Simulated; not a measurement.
# K2LiAlF6, a composed functional: a self-consistent calculation at fixed positions

Program: an electronic-structure code (development build), plane waves with its own PAW datasets. The cell matches entry 6000427 of the Crystallography Open Database, at 0.982 times its volume per atom.

## Input

Lengths are in Å, energies in eV and positions fractional. Keys for the starting density, mixing and convergence are left out.

```yaml
crystal:
  lattice:
    - [0.0, 3.89756, 3.89756]
    - [3.89756, 0.0, 3.89756]
    - [3.89756, 3.89756, 0.0]
  atoms:
    - { symbol: K, position: [0.25, 0.25, 0.25] }
    - { symbol: K, position: [0.75, 0.75, 0.75] }
    - { symbol: Li, position: [0.5, 0.5, 0.5] }
    - { symbol: Al, position: [0.0, 0.0, 0.0] }
    - { symbol: F, position: [0.7689, 0.2311, 0.2311] }
    - { symbol: F, position: [0.2311, 0.7689, 0.2311] }
    - { symbol: F, position: [0.2311, 0.7689, 0.7689] }
    - { symbol: F, position: [0.7689, 0.2311, 0.7689] }
    - { symbol: F, position: [0.2311, 0.2311, 0.7689] }
    - { symbol: F, position: [0.7689, 0.7689, 0.2311] }
kpoints:
  mp_grid: { grid: [4, 4, 4], shift: [0.0, 0.0, 0.0] }
magnetization:
  spin_polarized: false
scf:
  occupations: { method: fermi_dirac }
  lower_state_search: "off"
hamiltonian:
  pseudopotentials: { kind: paw }
  xc: { exchange: slater, correlation: vwn5 }
basis:
  ecutwfc: 420
```

## Result

- Free energy: -8486.8812 eV per cell, -848.6881 eV per atom (its zero depends on the PAW datasets)
- Energy extrapolated to zero smearing: -8486.8812 eV per cell
- Valence electrons: 66
- k-points at the start of the run: 8
- Spin: not polarised

Electrons near each atom are the smooth valence density's integral over a sphere (radii in Å: K 1.40, Li 1.40, Al 1.40, F 0.96). The spheres may overlap, only waves up to 11 Å⁻¹ are summed, and the values aren't ionic charges.

| Atom | Electrons |
|---|---|
| K 1 | 7.88 |
| K 2 | 7.88 |
| Li 3 | 3.10 |
| Al 4 | 4.92 |
| F 5 | 6.75 |
| F 6 | 6.75 |
| F 7 | 6.75 |
| F 8 | 6.75 |
| F 9 | 6.75 |
| F 10 | 6.75 |

Long-wave Fourier components of the smooth valence density, as its integral over the cell times exp(-iG·r), in electrons:

| h k l | d, Å | Re | Im |
|---|---|---|---|
| 0 0 1 | 4.500 | 3.55 | 0.00 |
| 0 1 0 | 4.500 | 3.55 | 0.00 |
| 1 0 0 | 4.500 | 3.55 | 0.00 |
| 1 1 1 | 4.500 | 3.55 | 0.00 |
| 0 1 1 | 3.898 | 3.29 | 0.00 |
| 1 0 1 | 3.898 | 3.29 | 0.00 |
| 1 1 0 | 3.898 | 3.29 | 0.00 |
| 0 1 -1 | 2.756 | 1.42 | 0.00 |
| 1 0 -1 | 2.756 | 1.42 | 0.00 |
| 1 1 2 | 2.756 | 1.42 | 0.00 |
| 1 2 1 | 2.756 | 1.42 | 0.00 |
| 1 -1 0 | 2.756 | 1.42 | 0.00 |
| 2 1 1 | 2.756 | 1.42 | 0.00 |
| 0 1 2 | 2.350 | -2.60 | 0.00 |

This state isn't known to be the ground state.
